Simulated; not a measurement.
# Ru2Tl, PBE: a self-consistent calculation at fixed positions

Program: an electronic-structure code (development build), plane waves with its own PAW datasets. The cell is a known structure type with other elements put in, at an estimated volume. It was generated, and needn't be a real material.

## Input

Lengths are in Å, energies in eV and positions fractional. Keys for the starting density, mixing and convergence are left out.

```yaml
crystal:
  lattice:
    - [0.0, 0.0, 4.120828]
    - [3.148791, 0.0, 0.0]
    - [1.574396, 4.564986, -2.060414]
  atoms:
    - { symbol: Ru, position: [0.339, 0.661, 0.678] }
    - { symbol: Ru, position: [0.661, 0.339, 0.322] }
    - { symbol: Tl, position: [0.0, 0.0, 0.0] }
kpoints:
  mp_grid: { grid: [5, 6, 4], shift: [0.5, 0.0, 0.0] }
magnetization:
  spin_polarized: false
scf:
  occupations: { method: fermi_dirac }
  lower_state_search: "off"
hamiltonian:
  pseudopotentials: { kind: paw }
  xc: pbe
basis:
  ecutwfc: 420
```

## Result

- Free energy: -23198.7150 eV per cell, -7732.9050 eV per atom (its zero depends on the PAW datasets)
- Energy extrapolated to zero smearing: -23198.6265 eV per cell
- Valence electrons: 45
- k-points at the start of the run: 62
- Spin: not polarised

Electrons near each atom are the smooth valence density's integral over a sphere (radii in Å: Ru 1.40, Tl 1.40). The spheres may overlap, only waves up to 11 Å⁻¹ are summed, and the values aren't ionic charges.

| Atom | Electrons |
|---|---|
| Ru 1 | 14.74 |
| Ru 2 | 14.74 |
| Tl 3 | 11.37 |

Long-wave Fourier components of the smooth valence density, as its integral over the cell times exp(-iG·r), in electrons:

| h k l | d, Å | Re | Im |
|---|---|---|---|
| 0 0 1 | 4.565 | -1.48 | 0.00 |
| 1 0 0 | 3.756 | -3.68 | 0.00 |
| 1 0 -1 | 3.756 | -3.68 | 0.00 |
| 0 1 0 | 2.977 | -3.29 | 0.00 |
| 0 1 1 | 2.977 | -3.29 | 0.00 |
| 1 1 0 | 2.502 | 21.3 | 0.00 |
| 1 -1 -1 | 2.502 | 21.3 | 0.00 |
| 1 0 1 | 2.448 | 20.6 | 0.00 |
| 1 0 -2 | 2.448 | 20.6 | 0.00 |
| 0 0 2 | 2.283 | -3.90 | 0.00 |
| 1 1 1 | 2.194 | -1.29 | 0.00 |
| 1 1 -1 | 2.194 | -1.28 | 0.00 |
| 1 -1 0 | 2.194 | -1.29 | 0.00 |
| 1 -1 -2 | 2.194 | -1.28 | 0.00 |

This state isn't known to be the ground state.
